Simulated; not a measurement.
# K2Sb4Mn2Zn4, PBE: a self-consistent calculation at fixed positions

Program: an electronic-structure code (development build), plane waves with its own PAW datasets. The cell is a stack of two films. It was generated, and needn't be a real material.

## Input

Lengths are in Å, energies in eV and positions fractional. Keys for the starting density, mixing and convergence are left out.

```yaml
crystal:
  lattice:
    - [4.664076, -0.016556, -0.008688]
    - [0.016556, -4.561952, 0.025741]
    - [-0.029022, -0.08598, 15.341239]
  atoms:
    - { symbol: K, position: [0.056349, 0.337273, 0.084975] }
    - { symbol: K, position: [0.559345, 0.894637, 0.438391] }
    - { symbol: Sb, position: [0.070386, 0.368938, 0.358024] }
    - { symbol: Sb, position: [0.616975, 0.876606, 0.157365] }
    - { symbol: Mn, position: [0.571873, 0.404792, 0.259428], spin: 4.5 }
    - { symbol: Mn, position: [0.100296, 0.856175, 0.252223], spin: -4.5 }
    - { symbol: Sb, position: [0.216332, 0.864019, 0.615757] }
    - { symbol: Sb, position: [0.704146, 0.38645, 0.819819] }
    - { symbol: Zn, position: [0.252842, 0.31823, 0.709746] }
    - { symbol: Zn, position: [0.716927, 0.805279, 0.922745] }
    - { symbol: Zn, position: [0.730451, 0.869229, 0.710588] }
    - { symbol: Zn, position: [0.250267, 0.307216, 0.934411] }
kpoints:
  mp_grid: { grid: [4, 4, 2], shift: [0.5, 0.5, 0.5] }
magnetization:
  spin_polarized: true
scf:
  occupations: { method: cold, width: 0.0482 }
hamiltonian:
  pseudopotentials: { kind: paw }
  xc: pbe
basis:
  ecutwfc: 420
```

## Result

- Free energy: -50085.8434 eV per cell, -4173.8203 eV per atom (its zero depends on the PAW datasets)
- Energy extrapolated to zero smearing: -50085.8441 eV per cell
- Valence electrons: 156
- k-points at the start of the run: 16
- Spin: collinear
- Total spin moment of the cell: about 0.0 μB

Electrons near each atom are the smooth valence density's integral over a sphere (radii in Å: K 1.40, Sb 1.40, Mn 1.40, Zn 1.40). The spheres may overlap, only waves up to 11 Å⁻¹ are summed, and the values aren't ionic charges. The spin moments are the program's own, from other spheres that don't overlap.

| Atom | Electrons | Spin moment, μB |
|---|---|---|
| K 1 | 7.96 | 0.00 |
| K 2 | 7.87 | 0.00 |
| Sb 3 | 13.22 | 0.00 |
| Sb 4 | 13.23 | 0.01 |
| Mn 5 | 14.07 | 3.79 |
| Mn 6 | 14.07 | -3.79 |
| Sb 7 | 13.16 | 0.01 |
| Sb 8 | 13.19 | -0.01 |
| Zn 9 | 11.13 | 0.00 |
| Zn 10 | 11.02 | 0.01 |
| Zn 11 | 11.11 | 0.00 |
| Zn 12 | 11.03 | -0.02 |

Long-wave Fourier components of the smooth valence density, as its integral over the cell times exp(-iG·r), in electrons:

| h k l | d, Å | Re | Im |
|---|---|---|---|
| 0 0 1 | 15.340 | 7.87 | -4.81 |
| 0 0 2 | 7.670 | -39.5 | 5.07 |
| 0 0 3 | 5.114 | 12.8 | 16.4 |
| 1 0 0 | 4.664 | -3.51 | 0.37 |
| 0 1 0 | 4.562 | 1.02 | 0.25 |
| 1 0 -1 | 4.467 | -1.96 | 20.0 |
| 1 0 1 | 4.458 | -6.91 | 11.3 |
| 0 1 1 | 4.386 | -4.25 | -6.46 |
| 0 1 -1 | 4.359 | -11.5 | -9.42 |
| 1 0 -2 | 3.992 | 15.1 | -9.87 |
| 1 0 2 | 3.978 | -8.84 | -7.28 |
| 0 1 2 | 3.940 | 26.0 | -21.3 |
| 0 1 -2 | 3.901 | -13.4 | 25.1 |
| 0 0 4 | 3.835 | -3.21 | 22.2 |

This state isn't known to be the ground state.
